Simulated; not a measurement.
# Sn2S2Ni3, PBE: a self-consistent calculation at fixed positions

Program: an electronic-structure code (development build), plane waves with its own PAW datasets. The cell is strained, with displaced atoms. It was generated, and needn't be a real material.

## Input

Lengths are in Å, energies in eV and positions fractional. Keys for the starting density, mixing and convergence are left out.

```yaml
crystal:
  lattice:
    - [5.282095, 0.022595, -0.051867]
    - [2.606275, 4.627703, -0.022462]
    - [2.550341, 1.531406, 4.512027]
  atoms:
    - { symbol: Sn, position: [0.517068, 0.501625, 0.519139] }
    - { symbol: S, position: [0.190701, 0.23208, 0.222445] }
    - { symbol: S, position: [0.770816, 0.768794, 0.800606] }
    - { symbol: Sn, position: [0.980758, 0.985022, 0.051814] }
    - { symbol: Ni, position: [0.016404, 0.486114, 0.490231] }
    - { symbol: Ni, position: [0.505158, 0.979309, 0.494872] }
    - { symbol: Ni, position: [0.485934, 0.523624, 0.978302] }
kpoints:
  mp_grid: { grid: [4, 4, 4], shift: [0.0, 0.5, 0.0] }
magnetization:
  spin_polarized: false
scf:
  occupations: { method: fermi_dirac, width: 0.0418 }
  lower_state_search: "off"
hamiltonian:
  pseudopotentials: { kind: paw }
  xc: pbe
basis:
  ecutwfc: 420
```

## Result

- Free energy: -31373.5792 eV per cell, -4481.9399 eV per atom (its zero depends on the PAW datasets)
- Energy extrapolated to zero smearing: -31373.5709 eV per cell
- Valence electrons: 94
- k-points at the start of the run: 32
- Spin: not polarised

Electrons near each atom are the smooth valence density's integral over a sphere (radii in Å: Sn 1.40, S 1.32, Ni 1.38). The spheres may overlap, only waves up to 11 Å⁻¹ are summed, and the values aren't ionic charges.

| Atom | Electrons |
|---|---|
| Sn 1 | 12.32 |
| S 2 | 5.66 |
| S 3 | 5.61 |
| Sn 4 | 12.29 |
| Ni 5 | 18.21 |
| Ni 6 | 18.12 |
| Ni 7 | 18.17 |

Long-wave Fourier components of the smooth valence density, as its integral over the cell times exp(-iG·r), in electrons:

| h k l | d, Å | Re | Im |
|---|---|---|---|
| 0 0 1 | 4.536 | -14.3 | -1.58 |
| 1 0 0 | 4.379 | -13.7 | 0.15 |
| 0 1 0 | 4.376 | -14.6 | 4.10 |
| 1 1 1 | 4.306 | 42.1 | 5.02 |
| 1 1 0 | 3.843 | -2.50 | -1.98 |
| 0 1 1 | 3.814 | -2.60 | -3.02 |
| 1 0 1 | 3.767 | -1.96 | -7.14 |
| 1 0 -1 | 2.762 | 5.75 | 6.14 |
| 0 1 -1 | 2.743 | 6.15 | 6.90 |
| 1 1 2 | 2.698 | 3.38 | -6.59 |
| 1 -1 0 | 2.663 | 5.74 | 7.54 |
| 1 2 1 | 2.655 | 4.23 | 0.78 |
| 2 1 1 | 2.640 | 4.03 | -5.95 |
| 1 1 -1 | 2.366 | 34.8 | 0.82 |

This state isn't known to be the ground state.
